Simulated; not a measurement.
# Pd2Te2, r2SCAN +U: a self-consistent calculation at fixed positions

Program: an electronic-structure code (development build), plane waves with its own PAW datasets. The cell is a known structure type with other elements put in, at an estimated volume. It was generated, and needn't be a real material.

## Input

Lengths are in Å, energies in eV and positions fractional. Keys for the starting density, mixing and convergence are left out.

```yaml
crystal:
  lattice:
    - [6.02158027, 3.01079014, 3.01079014]
    - [3.01079014, 6.02158027, 3.01079014]
    - [3.01079014, 3.01079014, 6.02158027]
  atoms:
    - { symbol: Pd, position: [0.0, 0.0, 0.0], spin: 2.0 }
    - { symbol: Pd, position: [0.5, 0.5, 0.5], spin: 2.0 }
    - { symbol: Te, position: [0.25, 0.25, 0.25] }
    - { symbol: Te, position: [0.75, 0.75, 0.75] }
kpoints:
  mp_grid: { grid: [5, 5, 5], shift: [0.0, 0.0, 0.0] }
magnetization:
  spin_polarized: true
scf:
  occupations: { method: gaussian, width: 0.0375 }
hamiltonian:
  pseudopotentials: { kind: paw }
  xc: r2scan
  hubbard:
    projectors: all-electron-ortho-atomic
    sites: [{ species: Pd, l: d, u_eff: 3.33 }]
basis:
  ecutwfc: 500
```

## Result

- Free energy: -27959.1800 eV per cell, -6989.7950 eV per atom (its zero depends on the PAW datasets)
- Energy extrapolated to zero smearing: -27959.1793 eV per cell
- Valence electrons: 68
- k-points at the start of the run: 19
- Spin: collinear, with every site's spin moment under 0.01 μB

Electrons near each atom are the smooth valence density's integral over a sphere (radii in Å: Pd 1.40, Te 1.40). The spheres may overlap, only waves up to 11 Å⁻¹ are summed, and the values aren't ionic charges.

| Atom | Electrons |
|---|---|
| Pd 1 | 17.07 |
| Pd 2 | 17.07 |
| Te 3 | 13.86 |
| Te 4 | 13.86 |

Long-wave Fourier components of the smooth valence density, as the integral over the cell of the density times exp(-iG·r), in electrons:

| h k l | d, Å | Re | Im |
|---|---|---|---|
| 2 2 2 | 3.477 | 5.03 | 0.00 |
| 1 1 0 | 3.477 | 5.00 | 0.00 |
| 0 1 1 | 3.477 | 5.00 | 0.00 |
| 1 0 1 | 3.477 | 5.00 | 0.00 |
| 1 1 2 | 3.011 | 42.1 | 0.00 |
| 1 2 1 | 3.011 | 42.1 | 0.00 |
| 2 1 1 | 3.011 | 42.1 | 0.00 |
| 2 3 3 | 2.129 | 29.3 | 0.00 |
| 3 3 2 | 2.129 | 29.3 | 0.00 |
| 3 2 3 | 2.129 | 29.3 | 0.00 |
| 0 1 -1 | 2.129 | 29.3 | 0.00 |
| 1 0 -1 | 2.129 | 29.3 | 0.00 |
| 1 -1 0 | 2.129 | 29.3 | 0.00 |
| 3 4 3 | 1.816 | 2.26 | 0.00 |

This state isn't known to be the ground state.
